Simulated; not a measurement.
# MgGe7O16, r2SCAN: a self-consistent calculation at fixed positions

Program: an electronic-structure code (development build), plane waves with its own PAW datasets. The cell is a crystal's, with a point defect. It was generated, and needn't be a real material.

## Input

Lengths are in Å, energies in eV and positions fractional. Keys for the starting density, mixing and convergence are left out.

```yaml
crystal:
  lattice:
    - [4.40870783, 4.40870783, 0.0]
    - [-4.40870783, 4.40870783, 0.0]
    - [0.0, 0.0, 5.81949434]
  atoms:
    - { symbol: Mg, position: [0.0, 0.0, 0.0] }
    - { symbol: Ge, position: [0.0, 0.0, 0.5] }
    - { symbol: Ge, position: [0.5, 0.5, 0.0] }
    - { symbol: Ge, position: [0.5, 0.5, 0.5] }
    - { symbol: Ge, position: [0.5, 0.0, 0.25] }
    - { symbol: Ge, position: [0.5, 0.0, 0.75] }
    - { symbol: Ge, position: [0.0, 0.5, 0.25] }
    - { symbol: Ge, position: [0.0, 0.5, 0.75] }
    - { symbol: O, position: [0.304, 0.0, 0.0], spin: 0.3333 }
    - { symbol: O, position: [0.304, 0.0, 0.5] }
    - { symbol: O, position: [0.804, 0.5, 0.0] }
    - { symbol: O, position: [0.804, 0.5, 0.5] }
    - { symbol: O, position: [0.696, 0.0, 0.0], spin: 0.3333 }
    - { symbol: O, position: [0.696, 0.0, 0.5] }
    - { symbol: O, position: [0.196, 0.5, 0.0] }
    - { symbol: O, position: [0.196, 0.5, 0.5] }
    - { symbol: O, position: [0.5, 0.696, 0.25] }
    - { symbol: O, position: [0.5, 0.696, 0.75] }
    - { symbol: O, position: [0.0, 0.196, 0.25], spin: 0.3333 }
    - { symbol: O, position: [0.0, 0.196, 0.75], spin: 0.3333 }
    - { symbol: O, position: [0.5, 0.304, 0.25] }
    - { symbol: O, position: [0.5, 0.304, 0.75] }
    - { symbol: O, position: [0.0, 0.804, 0.25], spin: 0.3333 }
    - { symbol: O, position: [0.0, 0.804, 0.75], spin: 0.3333 }
kpoints:
  mp_grid: { grid: [3, 3, 3], shift: [0.0, 0.0, 0.5] }
magnetization:
  spin_polarized: true
scf:
  occupations: { method: fermi_dirac, width: 0.0767 }
hamiltonian:
  pseudopotentials: { kind: paw }
  xc: r2scan
basis:
  ecutwfc: 500
```

## Result

- Free energy: -41143.4378 eV per cell, -1714.3099 eV per atom (its zero depends on the PAW datasets)
- Energy extrapolated to zero smearing: -41143.3801 eV per cell
- Valence electrons: 204
- k-points at the start of the run: 8
- Spin: collinear

Electrons near each atom are the smooth valence density's integral over a sphere (radii in Å: Mg 1.40, Ge 1.40, O 0.95). The spheres may overlap, only waves up to 11 Å⁻¹ are summed, and the values aren't ionic charges. The spin moments are the program's own, from other spheres that don't overlap.

| Atom | Electrons | Spin moment, μB |
|---|---|---|
| Mg 1 | 11.10 | 0.00 |
| Ge 2 | 14.37 | -0.01 |
| Ge 3 | 14.34 | 0.00 |
| Ge 4 | 14.36 | 0.00 |
| Ge 5 | 14.37 | 0.00 |
| Ge 6 | 14.37 | 0.00 |
| Ge 7 | 14.36 | -0.01 |
| Ge 8 | 14.36 | -0.01 |
| O 9 | 5.77 | 0.23 |
| O 10 | 5.84 | 0.05 |
| O 11 | 5.84 | 0.04 |
| O 12 | 5.84 | 0.06 |
| O 13 | 5.77 | 0.23 |
| O 14 | 5.84 | 0.05 |
| O 15 | 5.84 | 0.04 |
| O 16 | 5.84 | 0.06 |
| O 17 | 5.84 | 0.02 |
| O 18 | 5.84 | 0.02 |
| O 19 | 5.77 | 0.23 |
| O 20 | 5.77 | 0.23 |
| O 21 | 5.84 | 0.02 |
| O 22 | 5.84 | 0.02 |
| O 23 | 5.77 | 0.23 |
| O 24 | 5.77 | 0.23 |

Long-wave Fourier components of the smooth valence density, as its integral over the cell times exp(-iG·r), in electrons:

| h k l | d, Å | Re | Im |
|---|---|---|---|
| 1 0 0 | 6.235 | -3.29 | 0.00 |
| 0 1 0 | 6.235 | -3.34 | 0.00 |
| 0 0 1 | 5.819 | -3.27 | 0.00 |
| 1 1 0 | 4.409 | -2.95 | 0.00 |
| 1 -1 0 | 4.409 | -2.95 | 0.00 |
| 1 0 1 | 4.254 | -2.91 | 0.00 |
| 1 0 -1 | 4.254 | -2.91 | 0.00 |
| 0 1 1 | 4.254 | -2.83 | 0.00 |
| 0 1 -1 | 4.254 | -2.83 | 0.00 |
| 1 1 1 | 3.514 | -2.58 | 0.00 |
| 1 1 -1 | 3.514 | -2.58 | 0.00 |
| 1 -1 1 | 3.514 | -2.58 | 0.00 |
| 1 -1 -1 | 3.514 | -2.58 | 0.00 |
| 2 0 0 | 3.117 | 82.7 | 0.00 |

This state isn't known to be the ground state.
